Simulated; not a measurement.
# NiSn3Gd2, r2SCAN: a self-consistent calculation at fixed positions

Program: an electronic-structure code (development build), plane waves with its own PAW datasets. The system is an isolated atom, molecule or cluster in a periodic box.

## Input

Lengths are in Å, energies in eV and positions fractional. Keys for the starting density, mixing and convergence are left out.

```yaml
crystal:
  lattice:
    - [15.748491, 0.0, 0.0]
    - [0.0, 15.748491, 0.0]
    - [0.0, 0.0, 15.748491]
  atoms:
    - { symbol: Ni, position: [0.5, 0.5, 0.5], spin: 2 }
    - { symbol: Sn, position: [0.455322784, 0.5, 0.648801795] }
    - { symbol: Gd, position: [0.368158411, 0.635573678, 0.551150617], spin: 7 }
    - { symbol: Sn, position: [0.5, 0.635573678, 0.41629899] }
    - { symbol: Gd, position: [0.587164373, 0.635573678, 0.597651178], spin: 7 }
    - { symbol: Sn, position: [0.674328745, 0.5, 0.5] }
kpoints:
  mp_grid: { grid: [1, 1, 1], shift: [0.0, 0.0, 0.0] }
magnetization:
  spin_polarized: true
scf:
  occupations: { method: fermi_dirac }
hamiltonian:
  pseudopotentials: { kind: paw }
  xc: r2scan
basis:
  ecutwfc: 500
```

## Result

- Free energy: -42646.2939 eV per cell, -7107.7157 eV per atom (its zero depends on the PAW datasets)
- Energy extrapolated to zero smearing: -42646.2452 eV per cell
- Valence electrons: 96
- k-points at the start of the run: 1
- Spin: collinear
- Total spin moment of the cell: about 17.9 μB

Electrons near each atom are the smooth valence density's integral over a sphere (radii in Å: Ni 1.38, Sn 1.40, Gd 1.40). The spheres may overlap, only waves up to 11 Å⁻¹ are summed, and the values aren't ionic charges. The spin moments are the program's own, from other spheres that don't overlap.

| Atom | Electrons | Spin moment, μB |
|---|---|---|
| Ni 1 | 17.47 | 0.74 |
| Sn 2 | 12.27 | 0.01 |
| Gd 3 | 15.72 | 7.45 |
| Sn 4 | 12.24 | 0.04 |
| Gd 5 | 15.70 | 7.38 |
| Sn 6 | 12.10 | 0.26 |

Long-wave Fourier components of the smooth valence density, as its integral over the cell times exp(-iG·r), in electrons:

| h k l | d, Å | Re | Im |
|---|---|---|---|
| 0 0 1 | 15.748 | -82.3 | 19.5 |
| 0 1 0 | 15.748 | -77.4 | 36.3 |
| 1 0 0 | 15.748 | -77.9 | 4.64 |
| 0 1 1 | 11.136 | 60.3 | -47.5 |
| 0 1 -1 | 11.136 | 72.5 | -14.8 |
| 1 0 1 | 11.136 | 67.8 | -20.8 |
| 1 0 -1 | 11.136 | 63.9 | 10.4 |
| 1 1 0 | 11.136 | 65.5 | -35.5 |
| 1 -1 0 | 11.136 | 60.0 | 23.9 |
| 1 1 1 | 9.092 | -54.8 | 44.6 |
| 1 1 -1 | 9.092 | -57.8 | 19.0 |
| 1 -1 1 | 9.092 | -55.7 | -4.40 |
| 1 -1 -1 | 9.092 | -43.7 | -33.0 |
| 0 0 2 | 7.874 | 50.9 | -25.8 |

This state isn't known to be the ground state.
